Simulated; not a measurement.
# Ga4Au4Ca4, r2SCAN: a self-consistent calculation at fixed positions

Program: an electronic-structure code (development build), plane waves with its own PAW datasets. The cell is strained, with displaced atoms. It was generated, and needn't be a real material.

## Input

Lengths are in Å, energies in eV and positions fractional. Keys for the starting density, mixing and convergence are left out.

```yaml
crystal:
  lattice:
    - [7.452263, 0.044334, 0.005489]
    - [0.027653, 4.595224, -0.010701]
    - [0.005829, -0.018219, 7.862481]
  atoms:
    - { symbol: Ga, position: [0.137063, 0.302673, 0.093906] }
    - { symbol: Ga, position: [0.329011, 0.715495, 0.598489] }
    - { symbol: Ga, position: [0.705009, 0.236602, 0.434499] }
    - { symbol: Ga, position: [0.807531, 0.731671, 0.935216] }
    - { symbol: Au, position: [0.271997, 0.268283, 0.405384] }
    - { symbol: Au, position: [0.210241, 0.768999, 0.881035] }
    - { symbol: Au, position: [0.788965, 0.223711, 0.095247] }
    - { symbol: Au, position: [0.722303, 0.764947, 0.608898] }
    - { symbol: Ca, position: [0.983751, 0.271331, 0.711005] }
    - { symbol: Ca, position: [0.474432, 0.756892, 0.197219] }
    - { symbol: Ca, position: [0.494604, 0.266858, 0.801833] }
    - { symbol: Ca, position: [0.01792, 0.763007, 0.307581] }
kpoints:
  mp_grid: { grid: [3, 4, 3], shift: [0.0, 0.0, 0.5] }
magnetization:
  spin_polarized: false
scf:
  occupations: { method: methfessel_paxton, width: 0.0298 }
  lower_state_search: "off"
hamiltonian:
  pseudopotentials: { kind: paw }
  xc: r2scan
basis:
  ecutwfc: 500
```

## Result

- Free energy: -75109.8710 eV per cell, -6259.1559 eV per atom (its zero depends on the PAW datasets)
- Energy extrapolated to zero smearing: -75109.8707 eV per cell
- Valence electrons: 168
- k-points at the start of the run: 19
- Spin: not polarised

Electrons near each atom are the smooth valence density's integral over a sphere (radii in Å: Ga 1.40, Au 1.40, Ca 1.40). The spheres may overlap, only waves up to 11 Å⁻¹ are summed, and the values aren't ionic charges.

| Atom | Electrons |
|---|---|
| Ga 1 | 12.02 |
| Ga 2 | 12.12 |
| Ga 3 | 11.95 |
| Ga 4 | 12.02 |
| Au 5 | 17.93 |
| Au 6 | 17.93 |
| Au 7 | 17.96 |
| Au 8 | 17.92 |
| Ca 9 | 8.44 |
| Ca 10 | 8.35 |
| Ca 11 | 8.39 |
| Ca 12 | 8.44 |

Long-wave Fourier components of the smooth valence density, as its integral over the cell times exp(-iG·r), in electrons:

| h k l | d, Å | Re | Im |
|---|---|---|---|
| 0 0 1 | 7.862 | -0.12 | 3.90 |
| 1 0 0 | 7.452 | 6.20 | 1.26 |
| 1 0 1 | 5.413 | 16.7 | -1.50 |
| 1 0 -1 | 5.404 | 18.6 | 7.05 |
| 0 1 0 | 4.595 | -3.04 | 0.49 |
| 0 1 -1 | 3.975 | 29.0 | 2.30 |
| 0 1 1 | 3.959 | -27.8 | 0.27 |
| 1 1 0 | 3.932 | 2.64 | 2.61 |
| 0 0 2 | 3.931 | 14.0 | -2.81 |
| 1 -1 0 | 3.890 | -4.10 | 12.5 |
| 2 0 0 | 3.726 | -48.4 | 1.06 |
| 1 1 -1 | 3.521 | 8.18 | -5.96 |
| 1 1 1 | 3.513 | 9.85 | -2.18 |
| 1 -1 1 | 3.494 | -6.88 | -1.30 |

This state isn't known to be the ground state.
